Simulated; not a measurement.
# Pt3O6SmBa2, PBE: a self-consistent calculation at fixed positions

Program: an electronic-structure code (development build), plane waves with its own PAW datasets. The cell is a crystal's, with a point defect. It was generated, and needn't be a real material.

## Input

Lengths are in Å, energies in eV and positions fractional. Keys for the starting density, mixing and convergence are left out.

```yaml
crystal:
  lattice:
    - [3.989859, -0.014651, 0.061292]
    - [-0.014864, 4.133945, 0.109495]
    - [0.186806, 0.328934, 12.079158]
  atoms:
    - { symbol: Pt, position: [0.993494, 0.986405, 0.000962] }
    - { symbol: O, position: [0.013659, 0.51767, 0.006009] }
    - { symbol: Sm, position: [0.531027, 0.487607, 0.499723] }
    - { symbol: O, position: [0.533991, 0.003753, 0.367591] }
    - { symbol: O, position: [0.482997, 0.954744, 0.651195] }
    - { symbol: O, position: [0.96711, 0.503315, 0.349585] }
    - { symbol: O, position: [0.983765, 0.503914, 0.638039] }
    - { symbol: Pt, position: [0.026893, 0.997603, 0.343618] }
    - { symbol: Pt, position: [0.979717, 0.017307, 0.643641] }
    - { symbol: O, position: [0.010599, 0.988972, 0.167142] }
    - { symbol: Ba, position: [0.469627, 0.506087, 0.180898] }
    - { symbol: Ba, position: [0.523202, 0.533048, 0.810431] }
kpoints:
  mp_grid: { grid: [5, 4, 2], shift: [0.5, 0.5, 0.5] }
magnetization:
  spin_polarized: false
scf:
  occupations: { method: fermi_dirac }
  lower_state_search: "off"
hamiltonian:
  pseudopotentials: { kind: paw }
  xc: pbe
basis:
  ecutwfc: 420
```

## Result

- Free energy: -61114.6561 eV per cell, -5092.8880 eV per atom (its zero depends on the PAW datasets)
- Energy extrapolated to zero smearing: -61114.2136 eV per cell
- Valence electrons: 126
- k-points at the start of the run: 20
- Spin: not polarised

Electrons near each atom are the smooth valence density's integral over a sphere (radii in Å: Pt 1.40, O 0.95, Sm 1.40, Ba 1.40). The spheres may overlap, only waves up to 11 Å⁻¹ are summed, and the values aren't ionic charges.

| Atom | Electrons |
|---|---|
| Pt 1 | 17.07 |
| O 2 | 5.63 |
| Sm 3 | 13.61 |
| O 4 | 5.69 |
| O 5 | 5.71 |
| O 6 | 5.65 |
| O 7 | 5.68 |
| Pt 8 | 17.24 |
| Pt 9 | 17.26 |
| O 10 | 5.63 |
| Ba 11 | 7.39 |
| Ba 12 | 7.38 |

Long-wave Fourier components of the smooth valence density, as its integral over the cell times exp(-iG·r), in electrons:

| h k l | d, Å | Re | Im |
|---|---|---|---|
| 0 0 1 | 12.062 | -16.7 | -5.98 |
| 0 0 2 | 6.031 | 7.05 | -6.74 |
| 0 1 0 | 4.129 | 18.6 | 2.84 |
| 0 0 3 | 4.021 | 35.9 | 0.94 |
| 1 0 0 | 3.988 | 28.8 | 3.24 |
| 0 1 1 | 3.973 | 1.55 | -1.32 |
| 0 1 -1 | 3.844 | 2.44 | 7.32 |
| 1 0 1 | 3.822 | 8.70 | -9.25 |
| 1 0 -1 | 3.752 | 15.1 | 2.38 |
| 0 1 2 | 3.496 | -6.14 | -3.86 |
| 1 0 2 | 3.375 | 2.91 | -3.13 |
| 0 1 -2 | 3.325 | -5.94 | 3.06 |
| 1 0 -2 | 3.280 | 2.63 | 7.56 |
| 0 0 4 | 3.015 | -11.4 | 1.23 |

This state isn't known to be the ground state.
